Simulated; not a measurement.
# Au4Yb4Mg4, RPBE: a self-consistent calculation at fixed positions

Program: an electronic-structure code (development build), plane waves with its own PAW datasets. The cell is strained, with displaced atoms. It was generated, and needn't be a real material.

## Input

Lengths are in Å, energies in eV and positions fractional. Keys for the starting density, mixing and convergence are left out.

```yaml
crystal:
  lattice:
    - [7.361644, 0.154517, -0.094081]
    - [0.091279, 4.408339, 0.069363]
    - [-0.11016, 0.137486, 8.570624]
  atoms:
    - { symbol: Au, position: [0.283103, 0.240044, 0.367868] }
    - { symbol: Au, position: [0.21263, 0.773589, 0.880751] }
    - { symbol: Au, position: [0.786093, 0.211657, 0.113606] }
    - { symbol: Au, position: [0.711995, 0.743788, 0.657171] }
    - { symbol: Yb, position: [0.024807, 0.202281, 0.673906] }
    - { symbol: Yb, position: [0.440627, 0.787704, 0.177204] }
    - { symbol: Yb, position: [0.560796, 0.269063, 0.886495] }
    - { symbol: Yb, position: [0.968648, 0.771976, 0.307191] }
    - { symbol: Mg, position: [0.102677, 0.200246, 0.063004] }
    - { symbol: Mg, position: [0.398689, 0.693197, 0.541635] }
    - { symbol: Mg, position: [0.631994, 0.303524, 0.446256] }
    - { symbol: Mg, position: [0.863186, 0.748006, 0.943567] }
kpoints:
  mp_grid: { grid: [3, 4, 2], shift: [0.5, 0.5, 0.0] }
magnetization:
  spin_polarized: false
scf:
  occupations: { method: cold, width: 0.0194 }
  lower_state_search: "off"
hamiltonian:
  pseudopotentials: { kind: paw }
  xc: rpbe
basis:
  ecutwfc: 420
```

## Result

- Free energy: -115593.9009 eV per cell, -9632.8251 eV per atom (its zero depends on the PAW datasets)
- Energy extrapolated to zero smearing: -115593.9008 eV per cell
- Valence electrons: 212
- k-points at the start of the run: 12
- Spin: not polarised

Electrons near each atom are the smooth valence density's integral over a sphere (radii in Å: Au 1.40, Yb 1.40, Mg 1.40). The spheres may overlap, only waves up to 11 Å⁻¹ are summed, and the values aren't ionic charges.

| Atom | Electrons |
|---|---|
| Au 1 | 17.95 |
| Au 2 | 17.92 |
| Au 3 | 18.13 |
| Au 4 | 17.93 |
| Yb 5 | 22.00 |
| Yb 6 | 22.07 |
| Yb 7 | 22.15 |
| Yb 8 | 22.04 |
| Mg 9 | 9.31 |
| Mg 10 | 9.13 |
| Mg 11 | 9.03 |
| Mg 12 | 9.25 |

Long-wave Fourier components of the smooth valence density, as its integral over the cell times exp(-iG·r), in electrons:

| h k l | d, Å | Re | Im |
|---|---|---|---|
| 0 0 1 | 8.565 | 13.0 | -5.43 |
| 1 0 0 | 7.355 | 2.40 | 3.78 |
| 1 0 -1 | 5.655 | 4.14 | 2.56 |
| 1 0 1 | 5.508 | -15.8 | 8.14 |
| 0 1 0 | 4.404 | 13.8 | 0.95 |
| 0 0 2 | 4.283 | -13.5 | 2.57 |
| 0 1 1 | 3.969 | 18.8 | -8.04 |
| 0 1 -1 | 3.865 | -2.96 | 3.29 |
| 1 1 0 | 3.851 | 18.9 | -5.97 |
| 1 0 -2 | 3.744 | -37.8 | 9.88 |
| 1 -1 0 | 3.710 | 6.97 | -3.50 |
| 2 0 0 | 3.678 | 14.3 | 0.10 |
| 1 0 2 | 3.659 | 7.24 | -4.65 |
| 1 1 1 | 3.531 | 29.7 | 11.1 |

This state isn't known to be the ground state.
